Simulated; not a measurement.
# WBr6Tl2, a composed functional +U: a self-consistent calculation at fixed positions

Program: an electronic-structure code (development build), plane waves with its own PAW datasets. The cell is a known structure type with other elements put in, then strained and with its atoms displaced. It was generated, and needn't be a real material.

## Input

Lengths are in Å, energies in eV and positions fractional. Keys for the starting density, mixing and convergence are left out.

```yaml
crystal:
  lattice:
    - [-0.086188, 5.07717, 5.175437]
    - [5.103228, -0.057947, 5.147196]
    - [5.10906, 5.054761, -0.063779]
  atoms:
    - { symbol: W, position: [0.981718, 0.005666, 0.018572] }
    - { symbol: Br, position: [0.771419, 0.256573, 0.219617] }
    - { symbol: Br, position: [0.289457, 0.743158, 0.206569] }
    - { symbol: Br, position: [0.213352, 0.740708, 0.789528] }
    - { symbol: Br, position: [0.737042, 0.239213, 0.774846] }
    - { symbol: Br, position: [0.234082, 0.247372, 0.753817] }
    - { symbol: Br, position: [0.774972, 0.747154, 0.229803] }
    - { symbol: Tl, position: [0.247982, 0.269328, 0.256764] }
    - { symbol: Tl, position: [0.723797, 0.754901, 0.738077] }
kpoints:
  mp_grid: { grid: [3, 3, 3], shift: [0.0, 0.0, 0.0] }
magnetization:
  spin_polarized: false
scf:
  occupations: { method: fermi_dirac, width: 0.0526 }
  lower_state_search: "off"
hamiltonian:
  pseudopotentials: { kind: paw }
  xc: { exchange: { rpbe: 0.26, pbe: 0.74 }, correlation: pbesol }
  hubbard:
    projectors: all-electron-ortho-atomic
    sites: [{ species: W, l: d, u: 2.82, j: 0.41 }]
basis:
  ecutwfc: 420
```

## Result

- Free energy: -50082.0678 eV per cell, -5564.6742 eV per atom (its zero depends on the PAW datasets)
- Energy extrapolated to zero smearing: -50082.0369 eV per cell
- Valence electrons: 82
- k-points at the start of the run: 14
- Spin: not polarised

Electrons near each atom are the smooth valence density's integral over a sphere (radii in Å: W 1.40, Br 1.40, Tl 1.40). The spheres may overlap, only waves up to 11 Å⁻¹ are summed, and the values aren't ionic charges.

| Atom | Electrons |
|---|---|
| W 1 | 12.47 |
| Br 2 | 6.22 |
| Br 3 | 6.11 |
| Br 4 | 6.13 |
| Br 5 | 6.14 |
| Br 6 | 6.11 |
| Br 7 | 6.18 |
| Tl 8 | 11.09 |
| Tl 9 | 11.09 |

Eigenvalues of the Hubbard occupation matrices (for one spin):

- W 1 5d: 0.30 0.39 0.43 0.49 0.74

Long-wave Fourier components of the smooth valence density, as its integral over the cell times exp(-iG·r), in electrons:

| h k l | d, Å | Re | Im |
|---|---|---|---|
| 1 0 0 | 5.994 | 11.5 | 1.26 |
| 0 0 1 | 5.958 | 15.9 | -1.14 |
| 0 1 0 | 5.951 | 10.1 | -0.27 |
| 1 1 1 | 5.861 | 16.1 | -0.24 |
| 1 1 0 | 5.192 | 0.77 | 1.02 |
| 0 1 1 | 5.148 | 0.98 | 1.60 |
| 1 0 1 | 5.094 | 1.28 | -1.40 |
| 1 0 -1 | 3.689 | 17.6 | 2.27 |
| 1 -1 0 | 3.650 | 17.3 | 4.45 |
| 0 1 -1 | 3.650 | 17.3 | -0.25 |
| 1 2 1 | 3.624 | 16.8 | -1.47 |
| 2 1 1 | 3.624 | 16.7 | 3.43 |
| 1 1 2 | 3.593 | 17.1 | -0.58 |
| 1 1 -1 | 3.140 | 10.4 | 1.62 |

This state isn't known to be the ground state.
